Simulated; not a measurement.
# Rh3B2, a composed functional: a self-consistent calculation at fixed positions

Program: an electronic-structure code (development build), plane waves with its own PAW datasets. The cell is a crystal's, with a point defect. It was generated, and needn't be a real material.

## Input

Lengths are in Å, energies in eV and positions fractional. Keys for the starting density, mixing and convergence are left out.

```yaml
crystal:
  lattice:
    - [2.577572, 4.203586, 0.057087]
    - [-2.399574, 4.100819, 0.080675]
    - [-0.014621, 0.049301, 3.170046]
  atoms:
    - { symbol: Rh, position: [0.469855, 0.513506, 0.48411] }
    - { symbol: Rh, position: [0.51214, 0.983558, 0.521755] }
    - { symbol: Rh, position: [0.985402, 0.5112, 0.489233] }
    - { symbol: B, position: [0.333597, 0.334791, 0.001835] }
    - { symbol: B, position: [0.674283, 0.688204, 0.96767] }
kpoints:
  mp_grid: { grid: [4, 4, 6], shift: [0.0, 0.0, 0.0] }
magnetization:
  spin_polarized: false
scf:
  occupations: { method: fermi_dirac }
  lower_state_search: "off"
hamiltonian:
  pseudopotentials: { kind: paw }
  xc: { exchange: r2scan, correlation: pbe }
basis:
  ecutwfc: 500
```

## Result

- Free energy: -19554.0342 eV per cell, -3910.8068 eV per atom (its zero depends on the PAW datasets)
- Energy extrapolated to zero smearing: -19553.9811 eV per cell
- Valence electrons: 57
- k-points at the start of the run: 52
- Spin: not polarised

Electrons near each atom are the smooth valence density's integral over a sphere (radii in Å: Rh 1.40, B 1.15). The spheres may overlap, only waves up to 11 Å⁻¹ are summed, and the values aren't ionic charges.

| Atom | Electrons |
|---|---|
| Rh 1 | 17.06 |
| Rh 2 | 17.22 |
| Rh 3 | 16.97 |
| B 4 | 3.24 |
| B 5 | 3.49 |

Long-wave Fourier components of the smooth valence density, as its integral over the cell times exp(-iG·r), in electrons:

| h k l | d, Å | Re | Im |
|---|---|---|---|
| 1 0 0 | 4.348 | -15.1 | -0.19 |
| 0 1 0 | 4.188 | -14.9 | 3.54 |
| 1 1 0 | 4.148 | -15.4 | 0.95 |
| 0 0 1 | 3.169 | -30.4 | -0.01 |
| 1 0 1 | 2.570 | 7.59 | -0.91 |
| 1 1 1 | 2.558 | 8.35 | -2.14 |
| 0 1 1 | 2.558 | 8.10 | 0.41 |
| 1 0 -1 | 2.551 | 8.38 | 1.28 |
| 0 1 -1 | 2.497 | 8.38 | -4.96 |
| 1 -1 0 | 2.487 | -7.13 | 2.67 |
| 1 1 -1 | 2.479 | 7.53 | 1.26 |
| 2 1 0 | 2.461 | -6.59 | -4.28 |
| 1 2 0 | 2.375 | -6.77 | -2.15 |
| 2 0 0 | 2.174 | 21.2 | 3.09 |

This state isn't known to be the ground state.
